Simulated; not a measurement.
# K2Au2S2, PBE: a self-consistent calculation at fixed positions

Program: an electronic-structure code (development build), plane waves with its own PAW datasets. The cell matches entry 1510204 of the Crystallography Open Database, at 0.997 times its volume per atom.

## Input

Lengths are in Å, energies in eV and positions fractional. Keys for the starting density, mixing and convergence are left out.

```yaml
crystal:
  lattice:
    - [3.148684, 3.92087, 0.0]
    - [3.148684, -3.92087, 0.0]
    - [0.0, 0.0, -6.51314]
  atoms:
    - { symbol: K, position: [0.373, 0.627, 0.75] }
    - { symbol: K, position: [0.627, 0.373, 0.25] }
    - { symbol: Au, position: [0.0, 0.0, 0.0] }
    - { symbol: Au, position: [0.0, 0.0, 0.5] }
    - { symbol: S, position: [0.792, 0.208, 0.75] }
    - { symbol: S, position: [0.208, 0.792, 0.25] }
kpoints:
  mp_grid: { grid: [4, 4, 3], shift: [0.0, 0.0, 0.0] }
magnetization:
  spin_polarized: false
scf:
  occupations: { method: methfessel_paxton, width: 0.2532 }
  lower_state_search: "off"
hamiltonian:
  pseudopotentials: { kind: paw }
  xc: pbe
basis:
  ecutwfc: 420
```

## Result

- Free energy: -31182.9202 eV per cell, -5197.1534 eV per atom (its zero depends on the PAW datasets)
- Energy extrapolated to zero smearing: -31182.9202 eV per cell
- Valence electrons: 68
- k-points at the start of the run: 14
- Spin: not polarised

Electrons near each atom are the smooth valence density's integral over a sphere (radii in Å: K 1.40, Au 1.40, S 1.32). The spheres may overlap, only waves up to 11 Å⁻¹ are summed, and the values aren't ionic charges.

| Atom | Electrons |
|---|---|
| K 1 | 7.84 |
| K 2 | 7.84 |
| Au 3 | 17.98 |
| Au 4 | 17.98 |
| S 5 | 5.49 |
| S 6 | 5.49 |

Long-wave Fourier components of the smooth valence density, as its integral over the cell times exp(-iG·r), in electrons:

| h k l | d, Å | Re | Im |
|---|---|---|---|
| 0 1 0 | 4.910 | 24.1 | 0.00 |
| 1 0 0 | 4.910 | 24.1 | 0.00 |
| 1 -1 0 | 3.921 | 21.3 | 0.00 |
| 0 1 1 | 3.921 | -1.55 | 0.00 |
| 0 1 -1 | 3.921 | 1.55 | 0.00 |
| 1 0 1 | 3.921 | 1.55 | 0.00 |
| 1 0 -1 | 3.921 | -1.55 | 0.00 |
| 1 -1 1 | 3.359 | -14.1 | 0.00 |
| 1 -1 -1 | 3.359 | 14.1 | 0.00 |
| 0 0 2 | 3.257 | 8.06 | 0.00 |
| 1 1 0 | 3.149 | 40.2 | 0.00 |
| 0 1 2 | 2.714 | 26.7 | 0.00 |
| 0 1 -2 | 2.714 | 26.7 | 0.00 |
| 1 0 2 | 2.714 | 26.7 | 0.00 |

This state isn't known to be the ground state.
